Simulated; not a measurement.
# S4Sb4Br4, r2SCAN: a self-consistent calculation at fixed positions

Program: an electronic-structure code (development build), plane waves with its own PAW datasets. The cell is a known structure type with other elements put in, at an estimated volume, with no exact symmetry. It was generated, and needn't be a real material.

## Input

Lengths are in Å, energies in eV and positions fractional. Keys for the starting density, mixing and convergence are left out.

```yaml
crystal:
  lattice:
    - [8.23909933, -0.01380876, 0.00691493]
    - [-0.01641805, 9.79880125, 0.01148571]
    - [0.0033274, 0.00464812, 3.95954572]
  atoms:
    - { symbol: S, position: [0.837046, 0.045852, 0.272025] }
    - { symbol: S, position: [0.158589, 0.956646, 0.759484] }
    - { symbol: S, position: [0.348147, 0.445536, 0.26322] }
    - { symbol: S, position: [0.657524, 0.539164, 0.752428] }
    - { symbol: Sb, position: [0.125455, 0.120773, 0.261785] }
    - { symbol: Sb, position: [0.888009, 0.880856, 0.742505] }
    - { symbol: Sb, position: [0.615777, 0.382764, 0.242087] }
    - { symbol: Sb, position: [0.388101, 0.62414, 0.747584] }
    - { symbol: Br, position: [0.514531, 0.829186, 0.258618] }
    - { symbol: Br, position: [0.494316, 0.168199, 0.751094] }
    - { symbol: Br, position: [0.997337, 0.667891, 0.227603] }
    - { symbol: Br, position: [0.997826, 0.332933, 0.760818] }
kpoints:
  mp_grid: { grid: [3, 2, 5], shift: [0.5, 0.0, 0.0] }
magnetization:
  spin_polarized: false
scf:
  occupations: { method: fermi_dirac, width: 0.049 }
  lower_state_search: "off"
hamiltonian:
  pseudopotentials: { kind: paw }
  xc: r2scan
basis:
  ecutwfc: 500
```

## Result

- Free energy: -40796.3120 eV per cell, -3399.6927 eV per atom (its zero depends on the PAW datasets)
- Energy extrapolated to zero smearing: -40796.3120 eV per cell
- Valence electrons: 112
- k-points at the start of the run: 16
- Spin: not polarised

Electrons near each atom are the smooth valence density's integral over a sphere (radii in Å: S 1.32, Sb 1.40, Br 1.40). The spheres may overlap, only waves up to 11 Å⁻¹ are summed, and the values aren't ionic charges.

| Atom | Electrons |
|---|---|
| S 1 | 5.37 |
| S 2 | 5.46 |
| S 3 | 5.44 |
| S 4 | 5.47 |
| Sb 5 | 12.91 |
| Sb 6 | 13.01 |
| Sb 7 | 13.08 |
| Sb 8 | 12.93 |
| Br 9 | 6.03 |
| Br 10 | 6.04 |
| Br 11 | 6.04 |
| Br 12 | 6.03 |

Long-wave Fourier components of the smooth valence density, as the integral over the cell of the density times exp(-iG·r), in electrons:

| h k l | d, Å | Re | Im |
|---|---|---|---|
| 0 1 0 | 9.799 | -0.01 | -0.22 |
| 1 0 0 | 8.239 | -0.85 | 0.16 |
| 1 -1 0 | 6.317 | 27.8 | -1.31 |
| 1 1 0 | 6.296 | 25.7 | -0.70 |
| 0 2 0 | 4.899 | 6.72 | 0.47 |
| 1 -2 0 | 4.217 | 22.6 | 0.38 |
| 1 2 0 | 4.205 | -22.2 | 1.42 |
| 2 0 0 | 4.120 | 16.1 | -0.38 |
| 0 0 1 | 3.959 | -0.77 | 0.12 |
| 2 -1 0 | 3.802 | 22.0 | -1.71 |
| 2 1 0 | 3.793 | -25.0 | 1.61 |
| 0 1 1 | 3.674 | -19.8 | 0.47 |
| 0 1 -1 | 3.668 | 16.4 | -0.26 |
| 1 0 1 | 3.571 | 0.03 | 0.95 |

This state isn't known to be the ground state.
